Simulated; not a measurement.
# Er2H4, PBE: a self-consistent calculation at fixed positions

Program: an electronic-structure code (development build), plane waves with its own PAW datasets. The cell is disordered. It was generated, and needn't be a real material.

## Input

Lengths are in Å, energies in eV and positions fractional. Keys for the starting density, mixing and convergence are left out.

```yaml
crystal:
  lattice:
    - [3.973455, -0.902654, 0.167494]
    - [-0.226462, 4.013869, -0.32366]
    - [0.492999, -0.374104, 4.40168]
  atoms:
    - { symbol: Er, position: [0.110395, 0.979714, 0.286669] }
    - { symbol: Er, position: [0.632637, 0.45708, 0.741256] }
    - { symbol: H, position: [0.524233, 0.914394, 0.515159] }
    - { symbol: H, position: [0.058344, 0.262687, 0.827929] }
    - { symbol: H, position: [0.833657, 0.371073, 0.168806] }
    - { symbol: H, position: [0.156077, 0.441343, 0.063179] }
kpoints:
  mp_grid: { grid: [5, 5, 4], shift: [0.5, 0.5, 0.0] }
magnetization:
  spin_polarized: false
scf:
  occupations: { method: fermi_dirac }
  lower_state_search: "off"
hamiltonian:
  pseudopotentials: { kind: paw }
  xc: pbe
basis:
  ecutwfc: 420
```

## Result

- Free energy: -24236.2388 eV per cell, -4039.3731 eV per atom (its zero depends on the PAW datasets)
- Energy extrapolated to zero smearing: -24235.7408 eV per cell
- Valence electrons: 48
- k-points at the start of the run: 51
- Spin: not polarised

Electrons near each atom are the smooth valence density's integral over a sphere (radii in Å: Er 1.40, H 0.66). The spheres may overlap, only waves up to 11 Å⁻¹ are summed, and the values aren't ionic charges.

| Atom | Electrons |
|---|---|
| Er 1 | 20.10 |
| Er 2 | 20.12 |
| H 3 | 0.66 |
| H 4 | 0.66 |
| H 5 | 0.64 |
| H 6 | 0.68 |

Long-wave Fourier components of the smooth valence density, as its integral over the cell times exp(-iG·r), in electrons:

| h k l | d, Å | Re | Im |
|---|---|---|---|
| 0 0 1 | 4.345 | -4.32 | 0.19 |
| 1 0 0 | 3.885 | 2.32 | 1.55 |
| 0 1 0 | 3.841 | -0.17 | -3.62 |
| 1 -1 0 | 3.169 | 15.8 | -22.7 |
| 1 0 1 | 3.098 | -20.2 | -20.0 |
| 0 1 -1 | 3.083 | -9.99 | 26.4 |
| 1 -1 1 | 2.864 | -0.33 | 1.17 |
| 1 0 -1 | 2.729 | 17.6 | 20.3 |
| 0 1 1 | 2.709 | 1.60 | -26.7 |
| 1 1 0 | 2.436 | 20.1 | -14.4 |
| 1 -1 -1 | 2.337 | -3.67 | 4.82 |
| 0 0 2 | 2.173 | -21.1 | 3.24 |
| 1 1 -1 | 2.127 | -2.76 | 1.77 |
| 1 1 1 | 2.123 | -2.17 | 1.80 |

This state isn't known to be the ground state.
